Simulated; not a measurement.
# EuGeSe4Li2, PBE: a self-consistent calculation at fixed positions

Program: an electronic-structure code (development build), plane waves with its own PAW datasets. The cell is a slab in vacuum. It was generated, and needn't be a real material.

## Input

Lengths are in Å, energies in eV and positions fractional. Keys for the starting density, mixing and convergence are left out.

```yaml
crystal:
  lattice:
    - [6.082314, 0.0, 0.0]
    - [-2.183528, -5.783196, 0.0]
    - [0.0, 0.0, 16.575474]
  atoms:
    - { symbol: Eu, position: [0.818329, 0.121988, 0.11599] }
    - { symbol: Ge, position: [0.152939, 0.850726, 0.273942] }
    - { symbol: Se, position: [0.116755, 0.469184, 0.270229] }
    - { symbol: Se, position: [0.361038, 0.066743, 0.166844] }
    - { symbol: Se, position: [0.762769, 0.614241, 0.046828] }
    - { symbol: Se, position: [0.79207, 0.849772, 0.293424] }
    - { symbol: Li, position: [0.530802, 0.498003, 0.195062] }
    - { symbol: Li, position: [0.194798, 0.769115, 0.04399] }
kpoints:
  mp_grid: { grid: [3, 3, 1], shift: [0.0, 0.0, 0.0] }
magnetization:
  spin_polarized: false
scf:
  occupations: { method: fermi_dirac }
  lower_state_search: "off"
hamiltonian:
  pseudopotentials: { kind: paw }
  xc: pbe
basis:
  ecutwfc: 420
```

## Result

- Free energy: -35345.7570 eV per cell, -4418.2196 eV per atom (its zero depends on the PAW datasets)
- Energy extrapolated to zero smearing: -35345.2651 eV per cell
- Valence electrons: 101
- k-points at the start of the run: 5
- Spin: not polarised

Electrons near each atom are the smooth valence density's integral over a sphere (radii in Å: Eu 1.40, Ge 1.40, Se 1.40, Li 1.40). The spheres may overlap, only waves up to 11 Å⁻¹ are summed, and the values aren't ionic charges.

| Atom | Electrons |
|---|---|
| Eu 1 | 14.63 |
| Ge 2 | 13.16 |
| Se 3 | 14.98 |
| Se 4 | 15.14 |
| Se 5 | 14.93 |
| Se 6 | 15.03 |
| Li 7 | 2.57 |
| Li 8 | 2.48 |

Long-wave Fourier components of the smooth valence density, as its integral over the cell times exp(-iG·r), in electrons:

| h k l | d, Å | Re | Im |
|---|---|---|---|
| 0 0 1 | 16.576 | 30.7 | -77.3 |
| 0 0 2 | 8.288 | -33.2 | -24.3 |
| 0 1 0 | 5.783 | 11.5 | 15.1 |
| 1 0 0 | 5.690 | 17.6 | 8.68 |
| 0 0 3 | 5.525 | 7.14 | 11.0 |
| 0 1 1 | 5.460 | 11.4 | -16.5 |
| 0 1 -1 | 5.460 | -8.65 | 10.9 |
| 1 0 1 | 5.382 | -5.77 | -0.51 |
| 1 0 -1 | 5.382 | 0.59 | 29.6 |
| 1 -1 0 | 5.043 | 1.28 | -8.88 |
| 1 -1 1 | 4.825 | -2.69 | -8.52 |
| 1 -1 -1 | 4.825 | 2.44 | -12.1 |
| 0 1 2 | 4.743 | -27.5 | -14.9 |
| 0 1 -2 | 4.743 | 2.93 | 5.59 |

This state isn't known to be the ground state.
